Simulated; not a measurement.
# CrK2F6, PBE +U: a self-consistent calculation at fixed positions

Program: an electronic-structure code (development build), plane waves with its own PAW datasets. The cell is a known structure type with other elements put in, at an estimated volume. It was generated, and needn't be a real material.

## Input

Lengths are in Å, energies in eV and positions fractional. Keys for the starting density, mixing and convergence are left out.

```yaml
crystal:
  lattice:
    - [0.0, 4.098749, 4.098749]
    - [4.098749, 0.0, 4.098749]
    - [4.098749, 4.098749, 0.0]
  atoms:
    - { symbol: Cr, position: [0.0, 0.0, 0.0] }
    - { symbol: K, position: [0.25, 0.25, 0.25] }
    - { symbol: K, position: [0.75, 0.75, 0.75] }
    - { symbol: F, position: [0.798, 0.202, 0.202] }
    - { symbol: F, position: [0.202, 0.798, 0.202] }
    - { symbol: F, position: [0.202, 0.798, 0.798] }
    - { symbol: F, position: [0.798, 0.202, 0.798] }
    - { symbol: F, position: [0.202, 0.202, 0.798] }
    - { symbol: F, position: [0.798, 0.798, 0.202] }
kpoints:
  mp_grid: { grid: [4, 4, 4], shift: [0.0, 0.0, 0.0] }
magnetization:
  spin_polarized: true
  magnetic_field: -8.71
scf:
  occupations: { method: cold, width: 0.0173 }
hamiltonian:
  pseudopotentials: { kind: paw }
  xc: pbe
  hubbard:
    projectors: all-electron-ortho-atomic
    sites: [{ species: Cr, l: d, u_eff: 3.3 }]
basis:
  ecutwfc: 420
```

## Result

- Free energy: -11305.4558 eV per cell, -1256.1618 eV per atom (its zero depends on the PAW datasets)
- Energy extrapolated to zero smearing: -11305.4558 eV per cell
- Valence electrons: 74
- k-points at the start of the run: 36 (the crystal's symmetry wasn't imposed)
- Spin: collinear
- Total spin moment of the cell: about -2.0 μB

Electrons near each atom are the smooth valence density's integral over a sphere (radii in Å: Cr 1.40, K 1.40, F 0.96). The spheres may overlap, only waves up to 11 Å⁻¹ are summed, and the values aren't ionic charges. The spin moments are the program's own, from other spheres that don't overlap.

| Atom | Electrons | Spin moment, μB |
|---|---|---|
| Cr 1 | 19.08 | -1.41 |
| K 2 | 7.81 | 0.00 |
| K 3 | 7.81 | 0.00 |
| F 4 | 6.86 | -0.02 |
| F 5 | 6.86 | -0.02 |
| F 6 | 6.86 | -0.02 |
| F 7 | 6.86 | -0.02 |
| F 8 | 6.86 | -0.02 |
| F 9 | 6.86 | -0.02 |

Eigenvalues of the Hubbard occupation matrices (spin up; spin down):

- Cr 1 3d: 0.19 0.19 0.22 0.31 0.31; 0.27 0.34 0.34 0.97 0.97

Long-wave Fourier components of the smooth valence density, as its integral over the cell times exp(-iG·r), in electrons:

| h k l | d, Å | Re | Im |
|---|---|---|---|
| 0 0 1 | 4.733 | 22.7 | 0.00 |
| 0 1 0 | 4.733 | 22.8 | 0.00 |
| 1 0 0 | 4.733 | 22.7 | 0.00 |
| 1 1 1 | 4.733 | 22.7 | 0.00 |
| 0 1 1 | 4.099 | 12.8 | 0.00 |
| 1 0 1 | 4.099 | 12.8 | 0.00 |
| 1 1 0 | 4.099 | 12.8 | 0.00 |
| 1 2 1 | 2.898 | 11.8 | 0.00 |
| 2 1 1 | 2.898 | 11.7 | 0.00 |
| 0 1 -1 | 2.898 | 11.8 | 0.00 |
| 1 0 -1 | 2.898 | 11.7 | 0.00 |
| 1 1 2 | 2.898 | 11.7 | 0.00 |
| 1 -1 0 | 2.898 | 11.8 | 0.00 |
| 0 1 2 | 2.472 | 6.07 | 0.00 |

This state isn't known to be the ground state.
